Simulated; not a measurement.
# Zr4O4S4, r2SCAN +U: a self-consistent calculation at fixed positions

Program: an electronic-structure code (development build), plane waves with its own PAW datasets. The cell is strained, with displaced atoms. It was generated, and needn't be a real material.

## Input

Lengths are in Å, energies in eV and positions fractional. Keys for the starting density, mixing and convergence are left out.

```yaml
crystal:
  lattice:
    - [5.833922, 0.266252, -0.024296]
    - [0.266252, 5.664985, -0.057088]
    - [-0.024296, -0.057088, 5.868847]
  atoms:
    - { symbol: Zr, position: [0.276399, 0.293483, 0.29077] }
    - { symbol: Zr, position: [0.188978, 0.692551, 0.83642] }
    - { symbol: Zr, position: [0.763456, 0.131926, 0.731885] }
    - { symbol: Zr, position: [0.65471, 0.800912, 0.160846] }
    - { symbol: O, position: [0.879016, 0.914155, 0.937128] }
    - { symbol: O, position: [0.576446, 0.015589, 0.494938] }
    - { symbol: O, position: [0.398637, 0.541038, 0.086524] }
    - { symbol: O, position: [0.106492, 0.461609, 0.56192] }
    - { symbol: S, position: [0.539338, 0.538552, 0.532661] }
    - { symbol: S, position: [0.93718, 0.420702, 0.050823] }
    - { symbol: S, position: [0.056683, 0.989152, 0.407397] }
    - { symbol: S, position: [0.388972, 0.08799, 0.957096] }
kpoints:
  mp_grid: { grid: [3, 3, 3], shift: [0.0, 0.0, 0.5] }
magnetization:
  spin_polarized: false
scf:
  occupations: { method: cold, width: 0.0121 }
  lower_state_search: "off"
hamiltonian:
  pseudopotentials: { kind: paw }
  xc: r2scan
  hubbard:
    projectors: all-electron-ortho-atomic
    sites:
      - { species: Zr, l: d, u_eff: 5.08 }
      - { species: O, l: p, u_eff: 6.7 }
basis:
  ecutwfc: 500
```

## Result

- Free energy: -22666.9161 eV per cell, -1888.9097 eV per atom (its zero depends on the PAW datasets)
- Energy extrapolated to zero smearing: -22666.9161 eV per cell
- Valence electrons: 96
- k-points at the start of the run: 14
- Spin: not polarised

Electrons near each atom are the smooth valence density's integral over a sphere (radii in Å: Zr 1.40, O 0.95, S 1.32). The spheres may overlap, only waves up to 11 Å⁻¹ are summed, and the values aren't ionic charges.

| Atom | Electrons |
|---|---|
| Zr 1 | 10.25 |
| Zr 2 | 9.80 |
| Zr 3 | 10.41 |
| Zr 4 | 9.78 |
| O 5 | 6.10 |
| O 6 | 5.90 |
| O 7 | 5.96 |
| O 8 | 5.84 |
| S 9 | 5.49 |
| S 10 | 5.64 |
| S 11 | 5.56 |
| S 12 | 5.78 |

Eigenvalues of the Hubbard occupation matrices (for one spin):

- Zr 1 4d: 0.12 0.13 0.22 0.28 0.33
- Zr 2 4d: 0.10 0.12 0.21 0.24 0.26
- Zr 3 4d: 0.11 0.12 0.16 0.29 0.30
- Zr 4 4d: 0.11 0.13 0.21 0.24 0.27
- O 5 2p: 0.84 0.85 0.89
- O 6 2p: 0.82 0.87 0.90
- O 7 2p: 0.84 0.85 0.90
- O 8 2p: 0.81 0.89 0.90

Long-wave Fourier components of the smooth valence density, as the integral over the cell of the density times exp(-iG·r), in electrons:

| h k l | d, Å | Re | Im |
|---|---|---|---|
| 0 0 1 | 5.868 | 5.59 | -0.46 |
| 1 0 0 | 5.815 | -2.89 | -3.07 |
| 0 1 0 | 5.646 | 2.67 | 0.66 |
| 1 1 0 | 4.252 | -4.79 | 16.6 |
| 1 0 -1 | 4.145 | 6.49 | -7.27 |
| 1 0 1 | 4.116 | -3.70 | 9.70 |
| 0 1 -1 | 4.108 | 1.06 | 6.39 |
| 0 1 1 | 4.030 | -1.92 | 14.3 |
| 1 -1 0 | 3.876 | 1.95 | 18.4 |
| 1 1 -1 | 3.475 | 12.1 | -14.8 |
| 1 1 1 | 3.411 | -6.06 | 16.4 |
| 1 -1 1 | 3.247 | 3.36 | -20.5 |
| 1 -1 -1 | 3.221 | 2.10 | 18.9 |
| 0 0 2 | 2.934 | 5.92 | -1.25 |

This state isn't known to be the ground state.
